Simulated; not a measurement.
# TiNaCs2Cl6, PBE +U: a self-consistent calculation at fixed positions

Program: an electronic-structure code (development build), plane waves with its own PAW datasets. The cell is a known structure type with other elements put in, at an estimated volume. It was generated, and needn't be a real material.

## Input

Lengths are in Å, energies in eV and positions fractional. Keys for the starting density, mixing and convergence are left out.

```yaml
crystal:
  lattice:
    - [0.0, 5.14792666, 5.14792666]
    - [5.14792666, 0.0, 5.14792666]
    - [5.14792666, 5.14792666, 0.0]
  symmetry: { detect: false, time_reversal: true }
  atoms:
    - { symbol: Ti, position: [0.0, 0.0, 0.0], spin: 1.0 }
    - { symbol: Na, position: [0.5, 0.5, 0.5] }
    - { symbol: Cs, position: [0.25, 0.25, 0.25] }
    - { symbol: Cs, position: [0.75, 0.75, 0.75] }
    - { symbol: Cl, position: [0.765155292, 0.234844708, 0.234844708] }
    - { symbol: Cl, position: [0.234844708, 0.765155292, 0.765155292] }
    - { symbol: Cl, position: [0.234844708, 0.765155292, 0.234844708] }
    - { symbol: Cl, position: [0.765155292, 0.234844708, 0.765155292] }
    - { symbol: Cl, position: [0.234844708, 0.234844708, 0.765155292] }
    - { symbol: Cl, position: [0.765155292, 0.765155292, 0.234844708] }
kpoints:
  mp_grid: { grid: [3, 3, 3], shift: [0.0, 0.0, 0.0] }
magnetization:
  spin_polarized: true
scf:
  occupations: { method: fermi_dirac }
hamiltonian:
  pseudopotentials: { kind: paw }
  xc: pbe
  hubbard:
    projectors: all-electron-ortho-atomic
    sites: [{ species: Ti, l: d, u_eff: 3.39 }]
basis:
  ecutwfc: 420
```

## Result

- Free energy: -21821.0030 eV per cell, -2182.1003 eV per atom (its zero depends on the PAW datasets)
- Energy extrapolated to zero smearing: -21821.0030 eV per cell
- Valence electrons: 81
- k-points at the start of the run: 14
- Spin: collinear
- Total spin moment of the cell: about 1.0 μB

Electrons near each atom are the smooth valence density's integral over a sphere (radii in Å: Ti 1.40, Na 1.40, Cs 1.40, Cl 1.28). The spheres may overlap, only waves up to 11 Å⁻¹ are summed, and the values aren't ionic charges. The spin moments are the program's own, from other spheres that don't overlap.

| Atom | Electrons | Spin moment, μB |
|---|---|---|
| Ti 1 | 10.82 | 0.82 |
| Na 2 | 8.29 | 0.00 |
| Cs 3 | 6.69 | 0.00 |
| Cs 4 | 6.69 | 0.00 |
| Cl 5 | 6.27 | -0.01 |
| Cl 6 | 6.27 | -0.01 |
| Cl 7 | 6.27 | 0.00 |
| Cl 8 | 6.27 | 0.00 |
| Cl 9 | 6.27 | -0.01 |
| Cl 10 | 6.27 | -0.01 |

Eigenvalues of the Hubbard occupation matrices (spin up; spin down):

- Ti 1 3d: 0.10 0.10 0.25 0.26 0.99; 0.07 0.09 0.09 0.23 0.23

Long-wave Fourier components of the smooth valence density, as its integral over the cell times exp(-iG·r), in electrons:

| h k l | d, Å | Re | Im |
|---|---|---|---|
| 0 0 1 | 5.944 | 5.48 | 0.00 |
| 0 1 0 | 5.944 | 5.47 | 0.00 |
| 1 0 0 | 5.944 | 5.48 | 0.00 |
| 1 1 1 | 5.944 | 5.47 | 0.00 |
| 0 1 1 | 5.148 | 17.0 | 0.00 |
| 1 0 1 | 5.148 | 16.9 | 0.00 |
| 1 1 0 | 5.148 | 17.0 | 0.00 |
| 0 1 -1 | 3.640 | 14.9 | 0.00 |
| 1 0 -1 | 3.640 | 15.0 | 0.00 |
| 1 1 2 | 3.640 | 14.9 | 0.00 |
| 1 2 1 | 3.640 | 14.8 | 0.00 |
| 1 -1 0 | 3.640 | 14.9 | 0.00 |
| 2 1 1 | 3.640 | 14.9 | 0.00 |
| 0 1 2 | 3.104 | -0.03 | 0.00 |

This state isn't known to be the ground state.
